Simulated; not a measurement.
# TiTe, PBE +U with spin-orbit coupling: a self-consistent calculation at fixed positions

Program: an electronic-structure code (development build), plane waves with its own PAW datasets. The cell is a known structure type with other elements put in, at an estimated volume. It was generated, and needn't be a real material.

## Input

Lengths are in Å, energies in eV and positions fractional. Keys for the starting density, mixing and convergence are left out.

```yaml
crystal:
  lattice:
    - [0.0, 2.97407514, 2.97407514]
    - [2.97407514, 0.0, 2.97407514]
    - [2.97407514, 2.97407514, 0.0]
  atoms:
    - { symbol: Ti, position: [0.0, 0.0, 0.0] }
    - { symbol: Te, position: [0.5, 0.5, 0.5] }
kpoints:
  mp_grid: { grid: [5, 5, 5], shift: [0.0, 0.0, 0.0] }
magnetization:
  noncollinear: true
  spin_orbit: true
scf:
  occupations: { method: gaussian, width: 0.0669 }
hamiltonian:
  pseudopotentials: { kind: paw_fr }
  xc: pbe
  hubbard:
    projectors: all-electron-ortho-atomic
    sites: [{ species: Ti, l: d, u: 4.5, j: 0.63 }]
basis:
  ecutwfc: 420
```

## Result

- Free energy: -9480.2583 eV per cell, -4740.1292 eV per atom (its zero depends on the PAW datasets)
- Energy extrapolated to zero smearing: -9480.2583 eV per cell
- Valence electrons: 28
- k-points at the start of the run: 63 (the crystal's symmetry wasn't imposed)
- Spin: spinor wavefunctions, with every site's spin moment under 0.01 μB

Electrons near each atom are the smooth valence density's integral over a sphere (radii in Å: Ti 1.40, Te 1.40). The spheres may overlap, only waves up to 11 Å⁻¹ are summed, and the values aren't ionic charges.

| Atom | Electrons |
|---|---|
| Ti 1 | 10.53 |
| Te 2 | 14.28 |

Eigenvalues of the Hubbard occupation matrices (spin and orbital together):

- Ti 1 3d: 0.04 0.04 0.04 0.04 0.14 0.14 0.15 0.15 0.96 0.96

Long-wave Fourier components of the smooth valence density, as its integral over the cell times exp(-iG·r), in electrons:

| h k l | d, Å | Re | Im |
|---|---|---|---|
| 0 0 1 | 3.434 | -2.55 | 0.00 |
| 0 1 0 | 3.434 | -2.55 | 0.00 |
| 1 0 0 | 3.434 | -2.55 | 0.00 |
| 1 1 1 | 3.434 | -2.55 | 0.00 |
| 0 1 1 | 2.974 | 16.5 | 0.00 |
| 1 0 1 | 2.974 | 16.5 | 0.00 |
| 1 1 0 | 2.974 | 16.5 | 0.00 |
| 0 1 -1 | 2.103 | 11.6 | 0.00 |
| 1 0 -1 | 2.103 | 11.6 | 0.00 |
| 1 1 2 | 2.103 | 11.6 | 0.00 |
| 1 2 1 | 2.103 | 11.6 | 0.00 |
| 1 -1 0 | 2.103 | 11.6 | 0.00 |
| 2 1 1 | 2.103 | 11.6 | 0.00 |
| 0 1 2 | 1.793 | -0.86 | 0.00 |

A later search on this cell and these settings reached a state 660 meV per atom lower, so the state above isn't the ground state.
